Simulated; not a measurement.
# CuCl2Cr, HSE06: a self-consistent calculation at fixed positions

Program: an electronic-structure code (development build), plane waves with its own PAW datasets. The cell is a known structure type with other elements put in, then strained and with its atoms displaced. It was generated, and needn't be a real material.

## Input

Lengths are in Å, energies in eV and positions fractional. Keys for the starting density, mixing and convergence are left out.

```yaml
crystal:
  lattice:
    - [3.710935, -0.0065, 0.004441]
    - [-1.861097, 3.171046, -0.010362]
    - [0.012267, -2.129881, 7.140774]
  atoms:
    - { symbol: Cu, position: [0.003191, 0.027683, 0.008558], spin: 1.0 }
    - { symbol: Cl, position: [0.12703, 0.211063, 0.312557], spin: 0.0 }
    - { symbol: Cl, position: [0.904515, 0.763605, 0.676133], spin: 0.0 }
    - { symbol: Cr, position: [0.49751, 0.973709, 0.492138], spin: -3.0 }
kpoints:
  mp_grid: { grid: [3, 4, 2], shift: [0, 0, 0] }
magnetization:
  spin_polarized: true
scf:
  occupations: { method: fermi_dirac }
hamiltonian:
  pseudopotentials: { kind: paw }
  xc: hse06
basis:
  ecutwfc: 420
```

## Result

The hybrid ran on the mesh above. Its free energy and density were then corrected to a 6×6×3 mesh, by adding the change that a PBE run showed between the two meshes.

- Free energy: -12162.8634 eV per cell, -3040.7158 eV per atom (its zero depends on the PAW datasets)
- Valence electrons: 47
- k-points at the start of the run: 14
- Spin: collinear
- Total spin moment of the cell: about -5.0 μB

Electrons near each atom are the smooth valence density's integral over a sphere (radii in Å: Cu 1.40, Cl 1.28, Cr 1.40). The spheres may overlap, only waves up to 11 Å⁻¹ are summed, and the values aren't ionic charges. The spin moments are the program's own, from other spheres that don't overlap.

| Atom | Electrons | Spin moment, μB |
|---|---|---|
| Cu 1 | 18.32 | -0.04 |
| Cl 2 | 6.41 | -0.04 |
| Cl 3 | 6.34 | -0.04 |
| Cr 4 | 13.25 | -3.88 |

Long-wave Fourier components of the smooth valence density, as its integral over the cell times exp(-iG·r), in electrons:

| h k l | d, Å | Re | Im |
|---|---|---|---|
| 0 0 1 | 7.135 | -0.08 | -1.77 |
| 0 0 2 | 3.568 | 20.2 | -1.07 |
| 1 -1 0 | 3.169 | 10.7 | 2.73 |
| 1 0 0 | 3.162 | 10.8 | -1.03 |
| 0 1 -1 | 3.136 | 11.2 | -2.64 |
| 1 -1 1 | 3.076 | 26.3 | 0.21 |
| 1 0 -1 | 3.064 | 26.3 | -0.09 |
| 0 1 0 | 3.033 | 25.1 | -0.86 |
| 1 -1 -1 | 2.745 | 17.2 | 2.29 |
| 1 0 1 | 2.744 | 17.5 | -0.11 |
| 0 1 -2 | 2.732 | 17.8 | -0.35 |
| 1 -1 2 | 2.572 | -0.34 | 1.61 |
| 1 0 -2 | 2.562 | -0.27 | 2.81 |
| 0 1 1 | 2.540 | -0.26 | -5.47 |

This state isn't known to be the ground state.
